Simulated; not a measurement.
# Lu2Pt4Si4, PBE: a self-consistent calculation at fixed positions

Program: an electronic-structure code (development build), plane waves with its own PAW datasets. The cell is a known structure type with other elements put in, at an estimated volume. It was generated, and needn't be a real material.

## Input

Lengths are in Å, energies in eV and positions fractional. Keys for the starting density, mixing and convergence are left out.

```yaml
crystal:
  lattice:
    - [4.183178, 0.0, 0.0]
    - [0.0, 4.183178, 0.0]
    - [0.0, 0.0, 9.658225]
  atoms:
    - { symbol: Lu, position: [0.0, 0.5, 0.2515] }
    - { symbol: Lu, position: [0.5, 0.0, 0.7485] }
    - { symbol: Pt, position: [0.0, 0.0, 0.0] }
    - { symbol: Pt, position: [0.5, 0.5, 0.0] }
    - { symbol: Pt, position: [0.0, 0.5, 0.6221] }
    - { symbol: Pt, position: [0.5, 0.0, 0.3779] }
    - { symbol: Si, position: [0.0, 0.5, 0.8665] }
    - { symbol: Si, position: [0.5, 0.0, 0.1335] }
    - { symbol: Si, position: [0.0, 0.0, 0.5] }
    - { symbol: Si, position: [0.5, 0.5, 0.5] }
kpoints:
  mp_grid: { grid: [4, 4, 2], shift: [0.5, 0.5, 0.0] }
magnetization:
  spin_polarized: false
scf:
  occupations: { method: fermi_dirac }
  lower_state_search: "off"
hamiltonian:
  pseudopotentials: { kind: paw }
  xc: pbe
basis:
  ecutwfc: 420
```

## Result

- Free energy: -82110.1760 eV per cell, -8211.0176 eV per atom (its zero depends on the PAW datasets)
- Energy extrapolated to zero smearing: -82110.1027 eV per cell
- Valence electrons: 138
- k-points at the start of the run: 6
- Spin: not polarised

Electrons near each atom are the smooth valence density's integral over a sphere (radii in Å: Lu 1.40, Pt 1.40, Si 1.40). The spheres may overlap, only waves up to 11 Å⁻¹ are summed, and the values aren't ionic charges.

| Atom | Electrons |
|---|---|
| Lu 1 | 22.79 |
| Lu 2 | 22.79 |
| Pt 3 | 17.23 |
| Pt 4 | 17.23 |
| Pt 5 | 17.46 |
| Pt 6 | 17.46 |
| Si 7 | 3.90 |
| Si 8 | 3.90 |
| Si 9 | 3.88 |
| Si 10 | 3.88 |

Long-wave Fourier components of the smooth valence density, as its integral over the cell times exp(-iG·r), in electrons:

| h k l | d, Å | Re | Im |
|---|---|---|---|
| 0 0 1 | 9.658 | 6.79 | 0.00 |
| 0 0 2 | 4.829 | -7.50 | 0.00 |
| 0 1 1 | 3.839 | 0.00 | 17.9 |
| 0 1 -1 | 3.839 | 0.00 | -17.9 |
| 1 0 1 | 3.839 | 0.00 | -17.9 |
| 1 0 -1 | 3.839 | 0.00 | 17.9 |
| 0 0 3 | 3.219 | 34.8 | 0.00 |
| 0 1 2 | 3.162 | 0.00 | 19.6 |
| 0 1 -2 | 3.162 | 0.00 | -19.6 |
| 1 0 2 | 3.162 | 0.00 | -19.6 |
| 1 0 -2 | 3.162 | 0.00 | 19.6 |
| 1 1 0 | 2.958 | -33.8 | 0.00 |
| 1 -1 0 | 2.958 | -33.8 | 0.00 |
| 1 1 1 | 2.828 | 32.6 | 0.00 |

This state isn't known to be the ground state.
